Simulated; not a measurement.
# HgYb, PBE: a self-consistent calculation at fixed positions

Program: an electronic-structure code (development build), plane waves with its own PAW datasets. The cell matches entry 1523868 of the Crystallography Open Database, at 0.991 times its volume per atom.

## Input

Lengths are in Å, energies in eV and positions fractional. Keys for the starting density, mixing and convergence are left out.

```yaml
crystal:
  lattice:
    - [3.719579, 0.0, 0.0]
    - [0.0, 3.719579, 0.0]
    - [0.0, 0.0, 3.719579]
  atoms:
    - { symbol: Hg, position: [0.0, 0.0, 0.0] }
    - { symbol: Yb, position: [0.5, 0.5, 0.5] }
kpoints:
  mp_grid: { grid: [5, 5, 5], shift: [0.0, 0.0, 0.0] }
magnetization:
  spin_polarized: false
scf:
  occupations: { method: gaussian, width: 0.1512 }
  lower_state_search: "off"
hamiltonian:
  pseudopotentials: { kind: paw }
  xc: pbe
basis:
  ecutwfc: 420
```

## Result

- Free energy: -27609.6210 eV per cell, -13804.8105 eV per atom (its zero depends on the PAW datasets)
- Energy extrapolated to zero smearing: -27609.6057 eV per cell
- Valence electrons: 44
- k-points at the start of the run: 10
- Spin: not polarised

Electrons near each atom are the smooth valence density's integral over a sphere (radii in Å: Hg 1.40, Yb 1.40). The spheres may overlap, only waves up to 11 Å⁻¹ are summed, and the values aren't ionic charges.

| Atom | Electrons |
|---|---|
| Hg 1 | 18.66 |
| Yb 2 | 22.02 |

Long-wave Fourier components of the smooth valence density, as its integral over the cell times exp(-iG·r), in electrons:

| h k l | d, Å | Re | Im |
|---|---|---|---|
| 0 0 1 | 3.720 | -3.75 | 0.00 |
| 0 1 0 | 3.720 | -3.75 | 0.00 |
| 1 0 0 | 3.720 | -3.75 | 0.00 |
| 0 1 1 | 2.630 | 26.1 | 0.00 |
| 0 1 -1 | 2.630 | 26.1 | 0.00 |
| 1 0 1 | 2.630 | 26.1 | 0.00 |
| 1 0 -1 | 2.630 | 26.1 | 0.00 |
| 1 1 0 | 2.630 | 26.1 | 0.00 |
| 1 -1 0 | 2.630 | 26.1 | 0.00 |
| 1 1 1 | 2.147 | -4.35 | 0.00 |
| 1 1 -1 | 2.147 | -4.35 | 0.00 |
| 1 -1 1 | 2.147 | -4.35 | 0.00 |
| 1 -1 -1 | 2.147 | -4.35 | 0.00 |
| 0 0 2 | 1.860 | 17.8 | 0.00 |

This state isn't known to be the ground state.
